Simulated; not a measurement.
# Ni4S4Tl2, a composed functional: a self-consistent calculation at fixed positions

Program: an electronic-structure code (development build), plane waves with its own PAW datasets. The cell is a crystal's, with a point defect. It was generated, and needn't be a real material.

## Input

Lengths are in Å, energies in eV and positions fractional. Keys for the starting density, mixing and convergence are left out.

```yaml
crystal:
  lattice:
    - [0.022994, 7.611524, -0.057959]
    - [3.840184, 0.011497, -0.009665]
    - [1.942114, 1.957426, -6.416337]
  atoms:
    - { symbol: Ni, position: [0.359423, 0.26602, 0.537672] }
    - { symbol: Ni, position: [0.860764, 0.264388, 0.474237] }
    - { symbol: Ni, position: [0.10908, 0.72874, 0.479027] }
    - { symbol: S, position: [0.657067, 0.79024, 0.50108] }
    - { symbol: S, position: [0.212111, 0.352208, 0.27181] }
    - { symbol: S, position: [0.692588, 0.448801, 0.282781] }
    - { symbol: S, position: [0.295137, 0.724398, 0.722147] }
    - { symbol: Ni, position: [0.794852, 0.587504, 0.703846] }
    - { symbol: Tl, position: [0.988113, 0.037224, 0.041707] }
    - { symbol: Tl, position: [0.490945, 0.063071, 0.979066] }
kpoints:
  mp_grid: { grid: [3, 5, 3], shift: [0.0, 0.5, 0.0] }
magnetization:
  spin_polarized: false
scf:
  occupations: { method: fermi_dirac }
  lower_state_search: "off"
hamiltonian:
  pseudopotentials: { kind: paw }
  xc: { exchange: r2scan, correlation: pbe }
basis:
  ecutwfc: 500
```

## Result

- Free energy: -49913.7972 eV per cell, -4991.3797 eV per atom (its zero depends on the PAW datasets)
- Energy extrapolated to zero smearing: -49913.6628 eV per cell
- Valence electrons: 122
- k-points at the start of the run: 23
- Spin: not polarised

Electrons near each atom are the smooth valence density's integral over a sphere (radii in Å: Ni 1.38, S 1.32, Tl 1.40). The spheres may overlap, only waves up to 11 Å⁻¹ are summed, and the values aren't ionic charges.

| Atom | Electrons |
|---|---|
| Ni 1 | 17.71 |
| Ni 2 | 17.96 |
| Ni 3 | 17.55 |
| S 4 | 5.65 |
| S 5 | 5.37 |
| S 6 | 5.52 |
| S 7 | 5.43 |
| Ni 8 | 17.91 |
| Tl 9 | 11.18 |
| Tl 10 | 11.15 |

Long-wave Fourier components of the smooth valence density, as its integral over the cell times exp(-iG·r), in electrons:

| h k l | d, Å | Re | Im |
|---|---|---|---|
| 1 0 0 | 7.265 | 13.1 | 4.76 |
| 0 0 1 | 6.396 | -40.2 | 8.87 |
| 1 0 1 | 5.722 | -18.5 | -3.94 |
| 1 0 -1 | 4.217 | -4.08 | 8.20 |
| 0 1 1 | 3.683 | 12.3 | -4.52 |
| 0 1 0 | 3.673 | -6.67 | -9.34 |
| 2 0 1 | 3.663 | 9.11 | -21.9 |
| 2 0 0 | 3.632 | -8.47 | 19.5 |
| 1 1 1 | 3.411 | 3.42 | -20.5 |
| 1 -1 0 | 3.391 | -4.79 | -21.5 |
| 1 0 2 | 3.315 | 7.26 | -12.0 |
| 0 0 2 | 3.198 | 35.7 | -7.05 |
| 1 1 0 | 3.175 | -3.30 | 1.50 |
| 1 -1 -1 | 3.172 | -6.25 | 7.67 |

This state isn't known to be the ground state.
